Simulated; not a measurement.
# LiCl, r2SCAN: a self-consistent calculation at fixed positions

Program: an electronic-structure code (development build), plane waves with its own PAW datasets. The cell is a known structure type with other elements put in, then strained and with its atoms displaced. It was generated, and needn't be a real material.

## Input

Lengths are in Å, energies in eV and positions fractional. Keys for the starting density, mixing and convergence are left out.

```yaml
crystal:
  lattice:
    - [-0.029814, 2.629741, 2.758443]
    - [2.608761, 0.033252, 2.695376]
    - [2.609282, 2.567196, 0.032732]
  atoms:
    - { symbol: Li, position: [0.973161, 0.010495, 0.983067] }
    - { symbol: Cl, position: [0.483021, 0.494285, 0.432118] }
kpoints:
  mp_grid: { grid: [6, 6, 6], shift: [0.5, 0.0, 0.5] }
magnetization:
  spin_polarized: false
scf:
  occupations: { method: fermi_dirac }
  lower_state_search: "off"
hamiltonian:
  pseudopotentials: { kind: paw }
  xc: r2scan
basis:
  ecutwfc: 500
```

## Result

- Free energy: -1292.7456 eV per cell, -646.3728 eV per atom (its zero depends on the PAW datasets)
- Energy extrapolated to zero smearing: -1292.7456 eV per cell
- Valence electrons: 10
- k-points at the start of the run: 108
- Spin: not polarised

Electrons near each atom are the smooth valence density's integral over a sphere (radii in Å: Li 1.40, Cl 1.28). The spheres may overlap, only waves up to 11 Å⁻¹ are summed, and the values aren't ionic charges.

| Atom | Electrons |
|---|---|
| Li 1 | 2.56 |
| Cl 2 | 6.26 |

Long-wave Fourier components of the smooth valence density, as its integral over the cell times exp(-iG·r), in electrons:

| h k l | d, Å | Re | Im |
|---|---|---|---|
| 1 0 0 | 3.104 | -1.90 | -0.09 |
| 1 1 1 | 3.058 | -1.28 | -1.61 |
| 0 1 0 | 3.009 | -1.76 | -0.26 |
| 0 0 1 | 3.008 | -1.44 | -1.31 |
| 1 1 0 | 2.709 | 4.69 | 0.60 |
| 0 1 1 | 2.624 | 4.22 | 1.32 |
| 1 0 1 | 2.580 | 3.97 | 1.84 |
| 2 1 1 | 1.903 | 2.23 | 1.23 |
| 1 0 -1 | 1.895 | 2.49 | -0.25 |
| 1 2 1 | 1.874 | 2.29 | 0.80 |
| 1 -1 0 | 1.850 | 2.37 | 0.40 |
| 0 1 -1 | 1.836 | 2.29 | -0.61 |
| 1 1 2 | 1.830 | 1.86 | 1.22 |
| 2 1 0 | 1.645 | 0.80 | 0.24 |

This state isn't known to be the ground state.
